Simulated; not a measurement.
# RuRbF6, BLYP: a self-consistent calculation at fixed positions

Program: an electronic-structure code (development build), plane waves with its own PAW datasets. The cell is a known structure type with other elements put in, at an estimated volume. It was generated, and needn't be a real material.

## Input

Lengths are in Å, energies in eV and positions fractional. Keys for the starting density, mixing and convergence are left out.

```yaml
crystal:
  lattice:
    - [3.629568, 2.095529, 2.47525]
    - [-3.629568, 2.095529, 2.47525]
    - [0.0, -4.191068, 2.47525]
  atoms:
    - { symbol: Ru, position: [0.0, 0.0, 0.0] }
    - { symbol: Rb, position: [0.5, 0.5, 0.5] }
    - { symbol: F, position: [0.716, 0.789, 0.103] }
    - { symbol: F, position: [0.103, 0.716, 0.789] }
    - { symbol: F, position: [0.789, 0.103, 0.716] }
    - { symbol: F, position: [0.284, 0.211, 0.897] }
    - { symbol: F, position: [0.897, 0.284, 0.211] }
    - { symbol: F, position: [0.211, 0.897, 0.284] }
kpoints:
  mp_grid: { grid: [4, 4, 4], shift: [0.5, 0.5, 0.5] }
magnetization:
  spin_polarized: false
scf:
  occupations: { method: fermi_dirac }
  lower_state_search: "off"
hamiltonian:
  pseudopotentials: { kind: paw }
  xc: blyp
basis:
  ecutwfc: 420
```

## Result

- Free energy: -14035.6336 eV per cell, -1754.4542 eV per atom (its zero depends on the PAW datasets)
- Energy extrapolated to zero smearing: -14035.4515 eV per cell
- Valence electrons: 67
- k-points at the start of the run: 12
- Spin: not polarised

Electrons near each atom are the smooth valence density's integral over a sphere (radii in Å: Ru 1.40, Rb 1.40, F 0.96). The spheres may overlap, only waves up to 11 Å⁻¹ are summed, and the values aren't ionic charges.

| Atom | Electrons |
|---|---|
| Ru 1 | 17.59 |
| Rb 2 | 7.48 |
| F 3 | 6.78 |
| F 4 | 6.78 |
| F 5 | 6.78 |
| F 6 | 6.78 |
| F 7 | 6.78 |
| F 8 | 6.78 |

Long-wave Fourier components of the smooth valence density, as its integral over the cell times exp(-iG·r), in electrons:

| h k l | d, Å | Re | Im |
|---|---|---|---|
| 0 0 1 | 4.798 | 16.7 | 0.00 |
| 1 0 0 | 4.798 | 16.7 | 0.00 |
| 0 1 0 | 4.798 | 16.7 | 0.00 |
| 0 1 -1 | 3.630 | 12.9 | 0.00 |
| 1 0 -1 | 3.630 | 12.9 | 0.00 |
| 1 -1 0 | 3.630 | 12.9 | 0.00 |
| 0 1 1 | 3.197 | 16.6 | 0.00 |
| 1 0 1 | 3.197 | 16.6 | 0.00 |
| 1 1 0 | 3.197 | 16.6 | 0.00 |
| 1 1 -1 | 2.895 | 11.6 | 0.00 |
| 1 -1 1 | 2.895 | 11.6 | 0.00 |
| 1 -1 -1 | 2.895 | 11.6 | 0.00 |
| 1 1 1 | 2.475 | -18.0 | 0.00 |
| 0 0 2 | 2.399 | -3.97 | 0.00 |

This state isn't known to be the ground state.
